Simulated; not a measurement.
# KLuS2, a composed functional: a self-consistent calculation at fixed positions

Program: an electronic-structure code (development build), plane waves with its own PAW datasets. The cell is a known structure type with other elements put in, then strained and with its atoms displaced. It was generated, and needn't be a real material.

## Input

Lengths are in Å, energies in eV and positions fractional. Keys for the starting density, mixing and convergence are left out.

```yaml
crystal:
  lattice:
    - [4.108925, 0.083629, -0.043455]
    - [-1.982038, 3.506259, -0.03295]
    - [-2.106527, 1.030157, 7.141946]
  atoms:
    - { symbol: K, position: [0.969093, 0.90692, 0.971447] }
    - { symbol: Lu, position: [0.397675, 0.490755, 0.49517] }
    - { symbol: S, position: [0.214656, 0.69342, 0.726595] }
    - { symbol: S, position: [0.769977, 0.224515, 0.289996] }
kpoints:
  mp_grid: { grid: [5, 5, 3], shift: [0.5, 0.5, 0.0] }
magnetization:
  spin_polarized: false
scf:
  occupations: { method: fermi_dirac }
  lower_state_search: "off"
hamiltonian:
  pseudopotentials: { kind: paw }
  xc: { exchange: r2scan, correlation: pbe }
basis:
  ecutwfc: 500
```

## Result

- Free energy: -18103.7667 eV per cell, -4525.9417 eV per atom (its zero depends on the PAW datasets)
- Energy extrapolated to zero smearing: -18103.7667 eV per cell
- Valence electrons: 46
- k-points at the start of the run: 38
- Spin: not polarised

Electrons near each atom are the smooth valence density's integral over a sphere (radii in Å: K 1.40, Lu 1.40, S 1.32). The spheres may overlap, only waves up to 11 Å⁻¹ are summed, and the values aren't ionic charges.

| Atom | Electrons |
|---|---|
| K 1 | 7.90 |
| Lu 2 | 22.78 |
| S 3 | 5.45 |
| S 4 | 5.43 |

Long-wave Fourier components of the smooth valence density, as its integral over the cell times exp(-iG·r), in electrons:

| h k l | d, Å | Re | Im |
|---|---|---|---|
| 0 0 1 | 7.135 | -17.2 | 0.83 |
| 0 0 2 | 3.567 | 17.7 | 3.84 |
| 1 0 0 | 3.547 | -7.99 | -10.0 |
| 0 1 0 | 3.514 | -14.4 | 1.94 |
| 1 0 -1 | 3.461 | 14.0 | 10.1 |
| 1 -1 -1 | 3.448 | -10.0 | -12.9 |
| 0 1 1 | 3.335 | 16.1 | 4.18 |
| 1 -1 0 | 3.318 | 14.0 | 9.29 |
| 0 1 -1 | 2.997 | 27.0 | 4.13 |
| 1 0 1 | 2.951 | 22.8 | 12.3 |
| 1 -1 -2 | 2.928 | 23.1 | 4.56 |
| 1 0 -2 | 2.809 | -7.99 | -9.72 |
| 1 -1 1 | 2.703 | -7.54 | -10.7 |
| 0 1 2 | 2.691 | -11.2 | 2.10 |

This state isn't known to be the ground state.
